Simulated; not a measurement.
# Sn5Nb5Rh5, PBE: a self-consistent calculation at fixed positions

Program: an electronic-structure code (development build), plane waves with its own PAW datasets. The cell is a slab in vacuum. It was generated, and needn't be a real material.

## Input

Lengths are in Å, energies in eV and positions fractional. Keys for the starting density, mixing and convergence are left out.

```yaml
crystal:
  lattice:
    - [4.273113, 0.0, 0.0]
    - [-2.273777, -3.654344, 0.0]
    - [0.0, 0.0, 33.23627704]
  atoms:
    - { symbol: Sn, position: [0.323161, 0.516598, 0.2825879] }
    - { symbol: Sn, position: [0.757898, 0.245453, 0.38653622] }
    - { symbol: Sn, position: [0.1263, 0.941027, 0.50060828] }
    - { symbol: Sn, position: [0.506085, 0.649488, 0.60385051] }
    - { symbol: Sn, position: [0.822257, 0.341664, 0.70089828] }
    - { symbol: Nb, position: [0.057633, 0.90411, 0.25574465] }
    - { symbol: Nb, position: [0.422675, 0.581612, 0.36168951] }
    - { symbol: Nb, position: [0.780471, 0.310584, 0.47509242] }
    - { symbol: Nb, position: [0.107296, 0.951816, 0.58232353] }
    - { symbol: Nb, position: [0.451498, 0.695034, 0.6841519] }
    - { symbol: Rh, position: [0.755062, 0.250841, 0.31525032] }
    - { symbol: Rh, position: [0.078654, 0.89624, 0.41756565] }
    - { symbol: Rh, position: [0.420276, 0.590201, 0.52955553] }
    - { symbol: Rh, position: [0.807425, 0.230967, 0.63044609] }
    - { symbol: Rh, position: [0.176926, 0.939898, 0.74425535] }
kpoints:
  mp_grid: { grid: [5, 5, 1], shift: [0.0, 0.5, 0.0] }
magnetization:
  spin_polarized: false
scf:
  occupations: { method: gaussian, width: 0.0299 }
  lower_state_search: "off"
hamiltonian:
  pseudopotentials: { kind: paw }
  xc: pbe
efield:
  axis: 3
  dipole_correction: true
basis:
  ecutwfc: 420
```

## Result

- Free energy: -84880.8760 eV per cell, -5658.7251 eV per atom (its zero depends on the PAW datasets)
- Energy extrapolated to zero smearing: -84880.8730 eV per cell
- Valence electrons: 220
- k-points at the start of the run: 13
- Spin: not polarised

Electrons near each atom are the smooth valence density's integral over a sphere (radii in Å: Sn 1.40, Nb 1.40, Rh 1.40). The spheres may overlap, only waves up to 11 Å⁻¹ are summed, and the values aren't ionic charges.

| Atom | Electrons |
|---|---|
| Sn 1 | 12.99 |
| Sn 2 | 13.02 |
| Sn 3 | 12.97 |
| Sn 4 | 13.29 |
| Sn 5 | 13.03 |
| Nb 6 | 11.31 |
| Nb 7 | 11.47 |
| Nb 8 | 11.38 |
| Nb 9 | 11.61 |
| Nb 10 | 11.68 |
| Rh 11 | 16.59 |
| Rh 12 | 16.29 |
| Rh 13 | 16.47 |
| Rh 14 | 16.76 |
| Rh 15 | 15.99 |

Long-wave Fourier components of the smooth valence density, as its integral over the cell times exp(-iG·r), in electrons:

| h k l | d, Å | Re | Im |
|---|---|---|---|
| 0 0 1 | 33.236 | -131 | 0.97 |
| 0 0 2 | 16.618 | -14.4 | -2.48 |
| 0 0 3 | 11.079 | 45.4 | 4.65 |
| 0 0 4 | 8.309 | 8.89 | -5.84 |
| 0 0 5 | 6.647 | -21.7 | 3.78 |
| 0 0 6 | 5.539 | -11.7 | -0.40 |
| 0 0 7 | 4.748 | 11.3 | 1.02 |
| 0 0 8 | 4.154 | 26.2 | -5.54 |
| 1 -1 0 | 3.749 | -11.5 | 0.81 |
| 1 -1 1 | 3.725 | 4.61 | -7.54 |
| 1 -1 -1 | 3.725 | 2.94 | 0.05 |
| 0 0 9 | 3.693 | -41.2 | 7.67 |
| 1 -1 2 | 3.657 | 29.0 | -9.17 |
| 1 -1 -2 | 3.657 | -0.63 | 3.22 |

This state isn't known to be the ground state.
